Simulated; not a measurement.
# Si2Re, PBE: a self-consistent calculation at fixed positions

Program: an electronic-structure code (development build), plane waves with its own PAW datasets. The cell matches entry 1534882 of the Crystallography Open Database, at 0.970 times its volume per atom.

## Input

Lengths are in Å, energies in eV and positions fractional. Keys for the starting density, mixing and convergence are left out.

```yaml
crystal:
  lattice:
    - [0.0, 3.11232, 0.0]
    - [3.096481, 0.0, 0.0]
    - [1.548241, 1.55616, -3.799822]
  atoms:
    - { symbol: Si, position: [0.339, 0.339, 0.322] }
    - { symbol: Si, position: [0.661, 0.661, 0.678] }
    - { symbol: Re, position: [0.0, 0.0, 0.0] }
kpoints:
  mp_grid: { grid: [6, 6, 5], shift: [0.5, 0.5, 0.5] }
magnetization:
  spin_polarized: false
scf:
  occupations: { method: fermi_dirac }
  lower_state_search: "off"
hamiltonian:
  pseudopotentials: { kind: paw }
  xc: pbe
basis:
  ecutwfc: 420
```

## Result

- Free energy: -12139.9166 eV per cell, -4046.6389 eV per atom (its zero depends on the PAW datasets)
- Energy extrapolated to zero smearing: -12139.8944 eV per cell
- Valence electrons: 23
- k-points at the start of the run: 90
- Spin: not polarised

Electrons near each atom are the smooth valence density's integral over a sphere (radii in Å: Si 1.40, Re 1.40). The spheres may overlap, only waves up to 11 Å⁻¹ are summed, and the values aren't ionic charges.

| Atom | Electrons |
|---|---|
| Si 1 | 4.20 |
| Si 2 | 4.20 |
| Re 3 | 14.25 |

Long-wave Fourier components of the smooth valence density, as its integral over the cell times exp(-iG·r), in electrons:

| h k l | d, Å | Re | Im |
|---|---|---|---|
| 0 0 1 | 3.800 | 8.60 | 0.00 |
| 1 0 0 | 2.880 | 6.91 | 0.00 |
| 1 0 1 | 2.880 | 6.90 | 0.00 |
| 0 1 0 | 2.868 | 6.88 | 0.00 |
| 0 1 1 | 2.868 | 6.88 | 0.00 |
| 1 -1 0 | 2.195 | 5.83 | 0.00 |
| 1 1 1 | 2.195 | 5.81 | 0.00 |
| 1 0 2 | 1.965 | 4.31 | 0.00 |
| 1 0 -1 | 1.965 | 4.31 | 0.00 |
| 0 1 2 | 1.961 | 4.29 | 0.00 |
| 0 1 -1 | 1.961 | 4.29 | 0.00 |
| 1 1 0 | 1.901 | 4.10 | 0.00 |
| 1 1 2 | 1.901 | 4.10 | 0.00 |
| 1 -1 1 | 1.901 | 4.09 | 0.00 |

This state isn't known to be the ground state.
